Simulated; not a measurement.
# Pb3Pt4, PBE: a self-consistent calculation at fixed positions

Program: an electronic-structure code (development build), plane waves with its own PAW datasets. The cell is a crystal's, with a point defect. It was generated, and needn't be a real material.

## Input

Lengths are in Å, energies in eV and positions fractional. Keys for the starting density, mixing and convergence are left out.

```yaml
crystal:
  lattice:
    - [6.21521, 3.615054, -0.046124]
    - [-2.116242, 3.692139, -0.024741]
    - [-0.013728, -0.044609, 5.39252]
  atoms:
    - { symbol: Pb, position: [0.986583, 0.05197, 0.985948] }
    - { symbol: Pb, position: [0.53288, 0.540527, 0.998813] }
    - { symbol: Pb, position: [0.517791, 0.555496, 0.537907] }
    - { symbol: Pt, position: [0.143848, 0.491892, 0.262868] }
    - { symbol: Pt, position: [0.679779, 0.01827, 0.243427] }
    - { symbol: Pt, position: [0.317063, 0.132033, 0.664971] }
    - { symbol: Pt, position: [0.798147, 0.584004, 0.743746] }
kpoints:
  mp_grid: { grid: [3, 4, 4], shift: [0.0, 0.5, 0.5] }
magnetization:
  spin_polarized: false
scf:
  occupations: { method: fermi_dirac }
  lower_state_search: "off"
hamiltonian:
  pseudopotentials: { kind: paw }
  xc: pbe
basis:
  ecutwfc: 420
```

## Result

- Free energy: -85804.0757 eV per cell, -12257.7251 eV per atom (its zero depends on the PAW datasets)
- Energy extrapolated to zero smearing: -85804.0209 eV per cell
- Valence electrons: 114
- k-points at the start of the run: 24
- Spin: not polarised

Electrons near each atom are the smooth valence density's integral over a sphere (radii in Å: Pb 1.40, Pt 1.40). The spheres may overlap, only waves up to 11 Å⁻¹ are summed, and the values aren't ionic charges.

| Atom | Electrons |
|---|---|
| Pb 1 | 12.13 |
| Pb 2 | 12.49 |
| Pb 3 | 12.70 |
| Pt 4 | 16.75 |
| Pt 5 | 17.00 |
| Pt 6 | 16.96 |
| Pt 7 | 17.33 |

Long-wave Fourier components of the smooth valence density, as its integral over the cell times exp(-iG·r), in electrons:

| h k l | d, Å | Re | Im |
|---|---|---|---|
| 1 0 0 | 7.189 | -10.6 | 7.52 |
| 0 0 1 | 5.392 | 2.47 | 1.60 |
| 1 0 -1 | 4.340 | 12.6 | 14.2 |
| 1 0 1 | 4.287 | 10.4 | 4.15 |
| 0 1 0 | 4.255 | -12.2 | -2.92 |
| 1 1 0 | 3.672 | -9.40 | -0.99 |
| 1 -1 0 | 3.652 | 19.6 | 3.21 |
| 2 0 0 | 3.595 | -4.41 | -9.42 |
| 0 1 -1 | 3.359 | 5.95 | 5.58 |
| 0 1 1 | 3.322 | 4.20 | -3.62 |
| 1 1 -1 | 3.059 | -16.6 | 3.98 |
| 1 -1 1 | 3.029 | 42.1 | 27.6 |
| 1 -1 -1 | 3.019 | -31.6 | -13.8 |
| 1 1 1 | 3.012 | 43.1 | -4.01 |

This state isn't known to be the ground state.
